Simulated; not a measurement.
# Ni2TbP2, PBE: a self-consistent calculation at fixed positions

Program: an electronic-structure code (development build), plane waves with its own PAW datasets. The cell is strained, with displaced atoms. It was generated, and needn't be a real material.

## Input

Lengths are in Å, energies in eV and positions fractional. Keys for the starting density, mixing and convergence are left out.

```yaml
crystal:
  lattice:
    - [0.017389, 3.927993, 0.004037]
    - [3.93907, 0.017389, 0.019912]
    - [1.954143, 1.967808, -4.714574]
  atoms:
    - { symbol: Ni, position: [0.776146, 0.224982, 0.526188] }
    - { symbol: Ni, position: [0.228778, 0.779295, 0.506403] }
    - { symbol: Tb, position: [0.034586, 0.01178, 0.01142] }
    - { symbol: P, position: [0.36654, 0.34613, 0.255991] }
    - { symbol: P, position: [0.635131, 0.619759, 0.742707] }
kpoints:
  mp_grid: { grid: [5, 5, 4], shift: [0.5, 0.0, 0.0] }
magnetization:
  spin_polarized: false
scf:
  occupations: { method: fermi_dirac }
  lower_state_search: "off"
hamiltonian:
  pseudopotentials: { kind: paw }
  xc: pbe
basis:
  ecutwfc: 420
```

## Result

- Free energy: -23134.2134 eV per cell, -4626.8427 eV per atom (its zero depends on the PAW datasets)
- Energy extrapolated to zero smearing: -23133.7996 eV per cell
- Valence electrons: 65
- k-points at the start of the run: 51
- Spin: not polarised

Electrons near each atom are the smooth valence density's integral over a sphere (radii in Å: Ni 1.38, Tb 1.40, P 1.39). The spheres may overlap, only waves up to 11 Å⁻¹ are summed, and the values aren't ionic charges.

| Atom | Electrons |
|---|---|
| Ni 1 | 18.19 |
| Ni 2 | 18.22 |
| Tb 3 | 16.97 |
| P 4 | 5.01 |
| P 5 | 5.06 |

Long-wave Fourier components of the smooth valence density, as the integral over the cell of the density times exp(-iG·r), in electrons:

| h k l | d, Å | Re | Im |
|---|---|---|---|
| 0 0 1 | 4.726 | -16.8 | 2.16 |
| 0 1 0 | 3.649 | 15.1 | -1.43 |
| 1 0 0 | 3.630 | 14.1 | -2.95 |
| 1 0 1 | 3.625 | 2.97 | -3.07 |
| 0 1 1 | 3.623 | 6.34 | -1.98 |
| 1 1 1 | 2.794 | -12.9 | -0.11 |
| 1 -1 0 | 2.769 | -11.2 | -1.86 |
| 0 1 -1 | 2.473 | 5.80 | -0.36 |
| 1 0 -1 | 2.460 | 9.14 | -1.62 |
| 1 0 2 | 2.455 | 17.0 | -4.88 |
| 0 1 2 | 2.448 | 12.0 | -2.17 |
| 1 1 0 | 2.414 | 33.0 | -3.50 |
| 1 1 2 | 2.396 | 31.9 | -9.53 |
| 1 -1 1 | 2.395 | 31.3 | -4.32 |

This state isn't known to be the ground state. Spin polarisation was switched off, and a magnetic state may lie much lower.
